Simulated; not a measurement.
# Hf2Ge4, PBEsol: a self-consistent calculation at fixed positions

Program: an electronic-structure code (development build), plane waves with its own PAW datasets. The cell is strained, with displaced atoms. It was generated, and needn't be a real material.

## Input

Lengths are in Å, energies in eV and positions fractional. Keys for the starting density, mixing and convergence are left out.

```yaml
crystal:
  lattice:
    - [3.751281, -0.030022, -0.040604]
    - [1.934671, -7.243915, 0.049785]
    - [0.040225, 0.035313, -3.729086]
  atoms:
    - { symbol: Hf, position: [0.10685, 0.785603, 0.759054] }
    - { symbol: Hf, position: [0.895111, 0.209582, 0.260766] }
    - { symbol: Ge, position: [0.761501, 0.499478, 0.762922] }
    - { symbol: Ge, position: [0.255946, 0.491245, 0.256417] }
    - { symbol: Ge, position: [0.460012, 0.110343, 0.730365] }
    - { symbol: Ge, position: [0.570757, 0.882559, 0.260269] }
kpoints:
  mp_grid: { grid: [5, 3, 5], shift: [0.0, 0.0, 0.0] }
magnetization:
  spin_polarized: false
scf:
  occupations: { method: fermi_dirac }
  lower_state_search: "off"
hamiltonian:
  pseudopotentials: { kind: paw }
  xc: pbesol
basis:
  ecutwfc: 420
```

## Result

- Free energy: -48213.2018 eV per cell, -8035.5336 eV per atom (its zero depends on the PAW datasets)
- Energy extrapolated to zero smearing: -48213.1733 eV per cell
- Valence electrons: 108
- k-points at the start of the run: 38
- Spin: not polarised

Electrons near each atom are the smooth valence density's integral over a sphere (radii in Å: Hf 1.40, Ge 1.40). The spheres may overlap, only waves up to 11 Å⁻¹ are summed, and the values aren't ionic charges.

| Atom | Electrons |
|---|---|
| Hf 1 | 24.14 |
| Hf 2 | 24.17 |
| Ge 3 | 13.22 |
| Ge 4 | 13.23 |
| Ge 5 | 13.34 |
| Ge 6 | 13.33 |

Long-wave Fourier components of the smooth valence density, as its integral over the cell times exp(-iG·r), in electrons:

| h k l | d, Å | Re | Im |
|---|---|---|---|
| 0 1 0 | 7.227 | 4.96 | -0.15 |
| 0 0 1 | 3.728 | -1.81 | -0.08 |
| 1 1 0 | 3.645 | 9.80 | 1.79 |
| 1 0 0 | 3.616 | 11.0 | 1.74 |
| 0 2 0 | 3.614 | -10.3 | 0.33 |
| 0 1 -1 | 3.340 | 21.2 | 2.92 |
| 0 1 1 | 3.287 | -24.9 | 2.35 |
| 1 2 0 | 2.983 | -22.1 | 0.12 |
| 1 -1 0 | 2.936 | -23.2 | 1.39 |
| 1 0 1 | 2.630 | 9.20 | 0.22 |
| 1 1 1 | 2.628 | -6.69 | -0.28 |
| 0 2 -1 | 2.620 | -3.89 | 1.03 |
| 1 1 -1 | 2.585 | 9.23 | -0.07 |
| 0 2 1 | 2.570 | 4.34 | 1.74 |

This state isn't known to be the ground state.
